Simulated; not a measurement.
# RbVF3, PBE +U: a self-consistent calculation at fixed positions

Program: an electronic-structure code (development build), plane waves with its own PAW datasets. The cell is a known structure type with other elements put in, then strained and with its atoms displaced. It was generated, and needn't be a real material.

## Input

Lengths are in Å, energies in eV and positions fractional. Keys for the starting density, mixing and convergence are left out.

```yaml
crystal:
  lattice:
    - [4.127256, 0.00638, -0.00072]
    - [0.00638, 4.131264, -0.002158]
    - [-0.000775, -0.002323, 4.439809]
  atoms:
    - { symbol: Rb, position: [0.993335, 0.024777, 0.019309] }
    - { symbol: V, position: [0.511646, 0.505198, 0.537988] }
    - { symbol: F, position: [0.501096, 0.489922, 0.953238] }
    - { symbol: F, position: [0.465636, 0.030309, 0.463776] }
    - { symbol: F, position: [0.058124, 0.567504, 0.499464] }
kpoints:
  mp_grid: { grid: [4, 4, 4], shift: [0.5, 0.5, 0.0] }
magnetization:
  spin_polarized: true
scf:
  occupations: { method: fermi_dirac }
hamiltonian:
  pseudopotentials: { kind: paw }
  xc: pbe
  hubbard:
    projectors: all-electron-ortho-atomic
    sites: [{ species: V, l: d, u_eff: 6.83 }, { species: F, l: p, u_eff: 0.0 }]
    v: [{ species: [V, F], l: [d, p], v: 0.68, r_cut: 2.214 }]
basis:
  ecutwfc: 420
```

## Result

- Free energy: -8607.1733 eV per cell, -1721.4347 eV per atom (its zero depends on the PAW datasets)
- Energy extrapolated to zero smearing: -8607.1733 eV per cell
- Valence electrons: 43
- k-points at the start of the run: 32
- Spin: collinear
- Total spin moment of the cell: about 3.0 μB

Electrons near each atom are the smooth valence density's integral over a sphere (radii in Å: Rb 1.40, V 1.40, F 0.96). The spheres may overlap, only waves up to 11 Å⁻¹ are summed, and the values aren't ionic charges. The spin moments are the program's own, from other spheres that don't overlap.

| Atom | Electrons | Spin moment, μB |
|---|---|---|
| Rb 1 | 7.49 | 0.00 |
| V 2 | 12.58 | 2.04 |
| F 3 | 6.78 | 0.03 |
| F 4 | 6.75 | 0.01 |
| F 5 | 6.77 | 0.01 |

Long-wave Fourier components of the smooth valence density, as its integral over the cell times exp(-iG·r), in electrons:

| h k l | d, Å | Re | Im |
|---|---|---|---|
| 0 0 1 | 4.440 | -10.4 | 2.08 |
| 0 1 0 | 4.131 | -10.0 | 0.42 |
| 1 0 0 | 4.127 | -10.7 | -2.59 |
| 0 1 -1 | 3.026 | 7.02 | 2.84 |
| 1 0 -1 | 3.023 | 7.51 | 5.70 |
| 0 1 1 | 3.023 | 6.47 | -7.87 |
| 1 0 1 | 3.022 | 6.70 | -0.15 |
| 1 1 0 | 2.924 | 8.34 | 2.75 |
| 1 -1 0 | 2.915 | 7.14 | -2.42 |
| 1 1 -1 | 2.443 | 8.74 | -6.55 |
| 1 1 1 | 2.441 | 8.81 | 1.20 |
| 1 -1 1 | 2.438 | 9.52 | 6.49 |
| 1 -1 -1 | 2.436 | 9.89 | -1.10 |
| 0 0 2 | 2.220 | 20.4 | 0.90 |

This state isn't known to be the ground state.
